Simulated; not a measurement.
# SnF2N2H4, r2SCAN: a self-consistent calculation at fixed positions

Program: an electronic-structure code (development build), plane waves with its own PAW datasets. The cell is a slab in vacuum. It was generated, and needn't be a real material.

## Input

Lengths are in Å, energies in eV and positions fractional. Keys for the starting density, mixing and convergence are left out.

```yaml
crystal:
  lattice:
    - [5.634512, 0.0, 0.0]
    - [1.217444, 4.786037, 0.0]
    - [0.0, 0.0, 13.890223]
  atoms:
    - { symbol: Sn, position: [0.88063, 0.044445, 0.139311] }
    - { symbol: F, position: [0.669039, 0.793733, 0.11013] }
    - { symbol: F, position: [0.0957, 0.260881, 0.176054] }
    - { symbol: "N", position: [0.167717, 0.801472, 0.060049] }
    - { symbol: "N", position: [0.782247, 0.219309, 0.014207] }
    - { symbol: H, position: [0.179546, 0.570102, 0.060772] }
    - { symbol: H, position: [0.78246, 0.431999, 0.010798] }
    - { symbol: H, position: [0.339246, 0.78475, 0.077374] }
    - { symbol: H, position: [0.447601, 0.254417, 0.208085] }
kpoints:
  mp_grid: { grid: [4, 4, 1], shift: [0.0, 0.5, 0.0] }
magnetization:
  spin_polarized: false
scf:
  occupations: { method: fermi_dirac, width: 0.0489 }
  lower_state_search: "off"
hamiltonian:
  pseudopotentials: { kind: paw }
  xc: r2scan
basis:
  ecutwfc: 500
```

## Result

- Free energy: -8484.9528 eV per cell, -942.7725 eV per atom (its zero depends on the PAW datasets)
- Energy extrapolated to zero smearing: -8484.9408 eV per cell
- Valence electrons: 42
- k-points at the start of the run: 8
- Spin: not polarised

Electrons near each atom are the smooth valence density's integral over a sphere (radii in Å: Sn 1.40, F 0.96, N 1.02, H 0.66). The spheres may overlap, only waves up to 11 Å⁻¹ are summed, and the values aren't ionic charges.

| Atom | Electrons |
|---|---|
| Sn 1 | 12.82 |
| F 2 | 6.73 |
| F 3 | 6.75 |
| N 4 | 5.15 |
| N 5 | 4.79 |
| H 6 | 0.78 |
| H 7 | 0.90 |
| H 8 | 1.03 |
| H 9 | 0.43 |

Long-wave Fourier components of the smooth valence density, as its integral over the cell times exp(-iG·r), in electrons:

| h k l | d, Å | Re | Im |
|---|---|---|---|
| 0 0 1 | 13.890 | 29.6 | -25.0 |
| 0 0 2 | 6.945 | 4.32 | -29.9 |
| 1 0 0 | 5.461 | 12.8 | 9.27 |
| 1 0 1 | 5.082 | 12.1 | -1.23 |
| 1 0 -1 | 5.082 | 3.67 | 16.6 |
| 0 1 0 | 4.786 | 12.7 | -3.29 |
| 0 0 3 | 4.630 | -12.1 | -15.7 |
| 0 1 1 | 4.525 | 5.50 | -8.49 |
| 0 1 -1 | 4.525 | 11.8 | 8.80 |
| 1 0 2 | 4.293 | 4.82 | -6.24 |
| 1 0 -2 | 4.293 | -8.41 | 13.0 |
| 1 1 0 | 4.141 | 7.59 | -0.76 |
| 1 1 1 | 3.968 | 6.57 | -1.13 |
| 1 1 -1 | 3.968 | 8.55 | 1.33 |

This state isn't known to be the ground state.
